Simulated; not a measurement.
# Cl6Cr2, r2SCAN: a self-consistent calculation at fixed positions

Program: an electronic-structure code (development build), plane waves with its own PAW datasets. The cell is a known structure type with other elements put in, at an estimated volume. It was generated, and needn't be a real material.

## Input

Lengths are in Å, energies in eV and positions fractional. Keys for the starting density, mixing and convergence are left out.

```yaml
crystal:
  lattice:
    - [2.955843, 5.116837, 0.0]
    - [2.955843, -5.116837, 0.0]
    - [1.9703, 0.0, -5.65792]
  atoms:
    - { symbol: Cl, position: [0.226, 0.226, 0.781] }
    - { symbol: Cl, position: [0.774, 0.774, 0.219] }
    - { symbol: Cl, position: [0.425, 0.075, 0.219] }
    - { symbol: Cl, position: [0.925, 0.575, 0.781] }
    - { symbol: Cl, position: [0.575, 0.925, 0.781] }
    - { symbol: Cl, position: [0.075, 0.425, 0.219] }
    - { symbol: Cr, position: [0.167, 0.833, 0.0] }
    - { symbol: Cr, position: [0.833, 0.167, 0.0] }
kpoints:
  mp_grid: { grid: [4, 4, 3], shift: [0.0, 0.0, 0.5] }
magnetization:
  spin_polarized: false
scf:
  occupations: { method: fermi_dirac }
  lower_state_search: "off"
hamiltonian:
  pseudopotentials: { kind: paw }
  xc: r2scan
basis:
  ecutwfc: 500
```

## Result

- Free energy: -13273.6924 eV per cell, -1659.2115 eV per atom (its zero depends on the PAW datasets)
- Energy extrapolated to zero smearing: -13273.4498 eV per cell
- Valence electrons: 70
- k-points at the start of the run: 17
- Spin: not polarised

Electrons near each atom are the smooth valence density's integral over a sphere (radii in Å: Cl 1.28, Cr 1.40). The spheres may overlap, only waves up to 11 Å⁻¹ are summed, and the values aren't ionic charges.

| Atom | Electrons |
|---|---|
| Cl 1 | 6.30 |
| Cl 2 | 6.30 |
| Cl 3 | 6.30 |
| Cl 4 | 6.30 |
| Cl 5 | 6.30 |
| Cl 6 | 6.30 |
| Cr 7 | 13.69 |
| Cr 8 | 13.69 |

Long-wave Fourier components of the smooth valence density, as its integral over the cell times exp(-iG·r), in electrons:

| h k l | d, Å | Re | Im |
|---|---|---|---|
| 0 0 1 | 5.658 | 30.9 | 0.00 |
| 1 -1 0 | 5.117 | -13.8 | 0.00 |
| 0 1 0 | 4.901 | 13.2 | 0.00 |
| 1 0 0 | 4.901 | 13.2 | 0.00 |
| 0 1 1 | 4.383 | 12.2 | 0.00 |
| 1 0 1 | 4.383 | 12.2 | 0.00 |
| 1 -1 1 | 3.795 | -10.9 | 0.00 |
| 1 -1 -1 | 3.795 | -10.9 | 0.00 |
| 0 1 -1 | 3.267 | 9.32 | 0.00 |
| 1 0 -1 | 3.267 | 9.32 | 0.00 |
| 1 1 1 | 2.912 | 16.3 | 0.00 |
| 1 -2 0 | 2.911 | -17.2 | 0.00 |
| 2 -1 0 | 2.911 | -17.2 | 0.00 |
| 0 1 2 | 2.829 | 8.18 | 0.00 |

This state isn't known to be the ground state.
